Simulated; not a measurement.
# ErCo5, PBE: a self-consistent calculation at fixed positions

Program: an electronic-structure code (development build), plane waves with its own PAW datasets. The cell is a slab in vacuum. It was generated, and needn't be a real material.

## Input

Lengths are in Å, energies in eV and positions fractional. Keys for the starting density, mixing and convergence are left out.

```yaml
crystal:
  lattice:
    - [4.717491, 0.0, 0.0]
    - [2.284644, 4.085632, 0.0]
    - [0.0, 0.0, 16.303207]
  atoms:
    - { symbol: Er, position: [0.925044, 0.070627, 0.184727] }
    - { symbol: Co, position: [0.506164, 0.501286, 0.066798] }
    - { symbol: Co, position: [0.458289, 0.96024, 0.064089] }
    - { symbol: Co, position: [0.969423, 0.516491, 0.057135] }
    - { symbol: Co, position: [0.327945, 0.305501, 0.180245] }
    - { symbol: Co, position: [0.626957, 0.691337, 0.185971] }
kpoints:
  mp_grid: { grid: [5, 5, 1], shift: [0.0, 0.0, 0.0] }
magnetization:
  spin_polarized: false
scf:
  occupations: { method: fermi_dirac }
  lower_state_search: "off"
hamiltonian:
  pseudopotentials: { kind: paw }
  xc: pbe
basis:
  ecutwfc: 420
```

## Result

- Free energy: -37709.9517 eV per cell, -6284.9919 eV per atom (its zero depends on the PAW datasets)
- Energy extrapolated to zero smearing: -37709.4365 eV per cell
- Valence electrons: 107
- k-points at the start of the run: 13
- Spin: not polarised

Electrons near each atom are the smooth valence density's integral over a sphere (radii in Å: Er 1.40, Co 1.39). The spheres may overlap, only waves up to 11 Å⁻¹ are summed, and the values aren't ionic charges.

| Atom | Electrons |
|---|---|
| Er 1 | 20.24 |
| Co 2 | 17.04 |
| Co 3 | 17.00 |
| Co 4 | 16.68 |
| Co 5 | 16.74 |
| Co 6 | 16.77 |

Long-wave Fourier components of the smooth valence density, as its integral over the cell times exp(-iG·r), in electrons:

| h k l | d, Å | Re | Im |
|---|---|---|---|
| 0 0 1 | 16.303 | 68.8 | -69.8 |
| 0 0 2 | 8.152 | -1.30 | -73.6 |
| 0 0 3 | 5.434 | -29.8 | -26.9 |
| 1 0 0 | 4.117 | -15.6 | 5.00 |
| 0 1 0 | 4.086 | -9.22 | -2.34 |
| 0 0 4 | 4.076 | -4.87 | 2.93 |
| 1 1 0 | 4.053 | -10.8 | -10.8 |
| 1 0 1 | 3.992 | -8.35 | 9.11 |
| 1 0 -1 | 3.992 | -17.9 | -6.20 |
| 0 1 1 | 3.963 | -16.0 | 1.78 |
| 0 1 -1 | 3.963 | -6.73 | 0.83 |
| 1 1 1 | 3.934 | -16.4 | -5.91 |
| 1 1 -1 | 3.934 | -5.78 | -11.2 |
| 1 0 2 | 3.675 | -4.38 | 8.02 |

This state isn't known to be the ground state.
